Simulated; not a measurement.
# As4Ti4, PBEsol: a self-consistent calculation at fixed positions

Program: an electronic-structure code (development build), plane waves with its own PAW datasets. The cell is strained, with displaced atoms. It was generated, and needn't be a real material.

## Input

Lengths are in Å, energies in eV and positions fractional. Keys for the starting density, mixing and convergence are left out.

```yaml
crystal:
  lattice:
    - [1.922842, 3.169829, -0.008666]
    - [-1.848063, 3.126655, -0.009157]
    - [0.001656, -0.034675, 12.553458]
  atoms:
    - { symbol: As, position: [0.026538, 0.983717, 0.003872] }
    - { symbol: As, position: [0.980491, 0.998875, 0.501402] }
    - { symbol: As, position: [0.332995, 0.348068, 0.749657] }
    - { symbol: As, position: [0.664931, 0.668664, 0.248881] }
    - { symbol: Ti, position: [0.316672, 0.337405, 0.11993], spin: 1, spin_axis: [0.85925, -0.39596, -0.32387] }
    - { symbol: Ti, position: [0.693053, 0.65317, 0.61964], spin: 1, spin_axis: [-0.52262, -0.81834, -0.23912] }
    - { symbol: Ti, position: [0.320533, 0.336924, 0.38042], spin: 1, spin_axis: [0.41999, -0.90107, 0.10811] }
    - { symbol: Ti, position: [0.658738, 0.664791, 0.876186], spin: 1, spin_axis: [0.06139, 0.01134, 0.99805] }
kpoints:
  mp_grid: { grid: [6, 6, 2], shift: [0.0, 0.5, 0.0] }
magnetization:
  noncollinear: true
  spin_orbit: false
scf:
  occupations: { method: gaussian, width: 0.0129 }
hamiltonian:
  pseudopotentials: { kind: paw }
  xc: pbesol
basis:
  ecutwfc: 420
```

## Result

- Free energy: -29154.7497 eV per cell, -3644.3437 eV per atom (its zero depends on the PAW datasets)
- Energy extrapolated to zero smearing: -29154.7494 eV per cell
- Valence electrons: 108
- k-points at the start of the run: 72
- Spin: spinor wavefunctions, with every site's spin moment under 0.01 μB

Electrons near each atom are the smooth valence density's integral over a sphere (radii in Å: As 1.40, Ti 1.40). The spheres may overlap, only waves up to 11 Å⁻¹ are summed, and the values aren't ionic charges.

| Atom | Electrons |
|---|---|
| As 1 | 14.34 |
| As 2 | 14.37 |
| As 3 | 14.24 |
| As 4 | 14.21 |
| Ti 5 | 10.88 |
| Ti 6 | 10.87 |
| Ti 7 | 10.82 |
| Ti 8 | 10.81 |

Long-wave Fourier components of the smooth valence density, as its integral over the cell times exp(-iG·r), in electrons:

| h k l | d, Å | Re | Im |
|---|---|---|---|
| 0 0 1 | 12.553 | -0.16 | -0.02 |
| 0 0 2 | 6.277 | 2.17 | -1.13 |
| 0 0 3 | 4.184 | -0.78 | -1.01 |
| 1 0 0 | 3.268 | -3.00 | -0.86 |
| 0 1 0 | 3.202 | -6.44 | 1.53 |
| 1 0 -1 | 3.165 | -0.22 | -3.24 |
| 1 0 1 | 3.161 | -1.72 | -4.08 |
| 1 1 0 | 3.148 | -4.90 | 0.68 |
| 0 0 4 | 3.138 | 11.7 | -1.74 |
| 0 1 -1 | 3.105 | 0.29 | 2.53 |
| 0 1 1 | 3.100 | 0.36 | -0.18 |
| 1 1 -1 | 3.057 | 1.67 | -3.54 |
| 1 1 1 | 3.049 | -0.33 | -1.27 |
| 1 0 -2 | 2.902 | 28.2 | 1.42 |

This state isn't known to be the ground state.
